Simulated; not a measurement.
# Al4Th2, a composed functional: a self-consistent calculation at fixed positions

Program: an electronic-structure code (development build), plane waves with its own PAW datasets. The cell is strained, with displaced atoms. It was generated, and needn't be a real material.

## Input

Lengths are in Å, energies in eV and positions fractional. Keys for the starting density, mixing and convergence are left out.

```yaml
crystal:
  lattice:
    - [4.315503, -0.034623, 0.013154]
    - [-2.187736, 3.779438, -0.037617]
    - [0.024954, -0.067991, 8.171675]
  atoms:
    - { symbol: Al, position: [0.288821, 0.618803, 0.258223] }
    - { symbol: Al, position: [0.377019, 0.668793, 0.72336] }
    - { symbol: Al, position: [0.701047, 0.359183, 0.284279] }
    - { symbol: Al, position: [0.670775, 0.419746, 0.747244] }
    - { symbol: Th, position: [0.981212, 0.956775, 0.992834] }
    - { symbol: Th, position: [0.036858, 0.982096, 0.498183] }
kpoints:
  mp_grid: { grid: [3, 3, 1], shift: [0, 0, 0] }
magnetization:
  spin_polarized: false
scf:
  occupations: { method: gaussian, width: 0.0122 }
hamiltonian:
  pseudopotentials: { kind: paw }
  xc:
    exchange: pbe
    correlation: pbe
    exx: { coeff: 0.432, omega: 0.311 }
basis:
  ecutwfc: 420
```

## Result

The hybrid ran on the mesh above. Its free energy and density were then corrected to a 5×5×3 mesh, by adding the change that a PBE run showed between the two meshes.

- Free energy: -28628.7824 eV per cell, -4771.4637 eV per atom (its zero depends on the PAW datasets)
- Valence electrons: 36
- k-points at the start of the run: 5
- Spin: not polarised

Electrons near each atom are the smooth valence density's integral over a sphere (radii in Å: Al 1.40, Th 1.40). The spheres may overlap, only waves up to 11 Å⁻¹ are summed, and the values aren't ionic charges.

| Atom | Electrons |
|---|---|
| Al 1 | 2.41 |
| Al 2 | 2.49 |
| Al 3 | 2.44 |
| Al 4 | 2.55 |
| Th 5 | 8.41 |
| Th 6 | 8.56 |

Long-wave Fourier components of the smooth valence density, as the integral over the cell of the density times exp(-iG·r), in electrons:

| h k l | d, Å | Re | Im |
|---|---|---|---|
| 0 0 1 | 8.171 | -1.14 | 0.38 |
| 0 0 2 | 4.085 | 7.39 | 0.94 |
| 1 -1 0 | 3.769 | 9.32 | -2.75 |
| 0 1 0 | 3.761 | 7.70 | 2.47 |
| 1 0 0 | 3.717 | 8.82 | -0.42 |
| 1 -1 1 | 3.440 | 0.41 | 1.87 |
| 0 1 -1 | 3.438 | 0.51 | 0.59 |
| 1 -1 -1 | 3.405 | 0.18 | -0.05 |
| 0 1 1 | 3.396 | -0.47 | 0.85 |
| 1 0 -1 | 3.388 | 0.47 | 2.08 |
| 1 0 1 | 3.380 | -0.05 | 1.10 |
| 0 1 -2 | 2.790 | 6.98 | 0.75 |
| 1 -1 2 | 2.789 | 6.60 | -1.25 |
| 1 0 -2 | 2.754 | 6.57 | -0.77 |

This state isn't known to be the ground state.
